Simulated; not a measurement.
# K2Al2Si2O8, PBE: a self-consistent calculation at fixed positions

Program: an electronic-structure code (development build), plane waves with its own PAW datasets. The cell is strained, with displaced atoms. It was generated, and needn't be a real material.

## Input

Lengths are in Å, energies in eV and positions fractional. Keys for the starting density, mixing and convergence are left out.

```yaml
crystal:
  lattice:
    - [2.544082, 4.420136, 0.098695]
    - [-2.442969, 4.361759, -0.124449]
    - [0.376709, -0.025102, 9.074705]
  atoms:
    - { symbol: K, position: [0.99403, 0.994958, 0.24994] }
    - { symbol: K, position: [0.008379, 0.997237, 0.760264] }
    - { symbol: Al, position: [0.351702, 0.339792, 0.052739] }
    - { symbol: Al, position: [0.650218, 0.686941, 0.565422] }
    - { symbol: Si, position: [0.328778, 0.329, 0.440262] }
    - { symbol: Si, position: [0.650257, 0.671488, 0.940616] }
    - { symbol: O, position: [0.631607, 0.399305, 0.99786] }
    - { symbol: O, position: [0.988009, 0.630457, 0.005236] }
    - { symbol: O, position: [0.386691, 0.985793, 0.003513] }
    - { symbol: O, position: [0.000714, 0.616617, 0.495438] }
    - { symbol: O, position: [0.598045, 0.393071, 0.502257] }
    - { symbol: O, position: [0.385904, 0.012161, 0.490796] }
    - { symbol: O, position: [0.324665, 0.356185, 0.262936] }
    - { symbol: O, position: [0.649731, 0.679612, 0.76003] }
kpoints:
  mp_grid: { grid: [4, 4, 2], shift: [0.0, 0.0, 0.5] }
magnetization:
  spin_polarized: false
scf:
  occupations: { method: fermi_dirac }
  lower_state_search: "off"
hamiltonian:
  pseudopotentials: { kind: paw }
  xc: pbe
basis:
  ecutwfc: 420
```

## Result

- Free energy: -9978.9309 eV per cell, -712.7808 eV per atom (its zero depends on the PAW datasets)
- Energy extrapolated to zero smearing: -9978.9309 eV per cell
- Valence electrons: 80
- k-points at the start of the run: 16
- Spin: not polarised

Electrons near each atom are the smooth valence density's integral over a sphere (radii in Å: K 1.40, Al 1.40, Si 1.40, O 0.95). The spheres may overlap, only waves up to 11 Å⁻¹ are summed, and the values aren't ionic charges.

| Atom | Electrons |
|---|---|
| K 1 | 7.85 |
| K 2 | 7.85 |
| Al 3 | 4.49 |
| Al 4 | 4.91 |
| Si 5 | 7.65 |
| Si 6 | 7.82 |
| O 7 | 6.03 |
| O 8 | 5.83 |
| O 9 | 6.01 |
| O 10 | 5.95 |
| O 11 | 5.90 |
| O 12 | 5.99 |
| O 13 | 5.87 |
| O 14 | 5.89 |

Long-wave Fourier components of the smooth valence density, as the integral over the cell of the density times exp(-iG·r), in electrons:

| h k l | d, Å | Re | Im |
|---|---|---|---|
| 0 0 1 | 9.049 | 0.42 | -0.58 |
| 0 0 2 | 4.524 | 13.5 | 3.80 |
| 1 1 0 | 4.390 | -0.04 | -0.20 |
| 1 0 0 | 4.371 | -1.31 | -0.27 |
| 0 1 0 | 4.284 | -0.99 | 2.15 |
| 1 0 1 | 4.052 | -9.51 | 2.04 |
| 0 1 -1 | 3.994 | 10.9 | 2.42 |
| 1 1 -1 | 3.961 | -10.5 | -4.06 |
| 1 1 1 | 3.938 | 12.8 | -3.25 |
| 1 0 -1 | 3.829 | 11.0 | 3.85 |
| 0 1 1 | 3.760 | -9.19 | 3.69 |
| 1 0 2 | 3.264 | -11.4 | 0.07 |
| 0 1 -2 | 3.239 | -12.0 | 0.14 |
| 1 1 -2 | 3.162 | -12.2 | -0.20 |

This state isn't known to be the ground state.
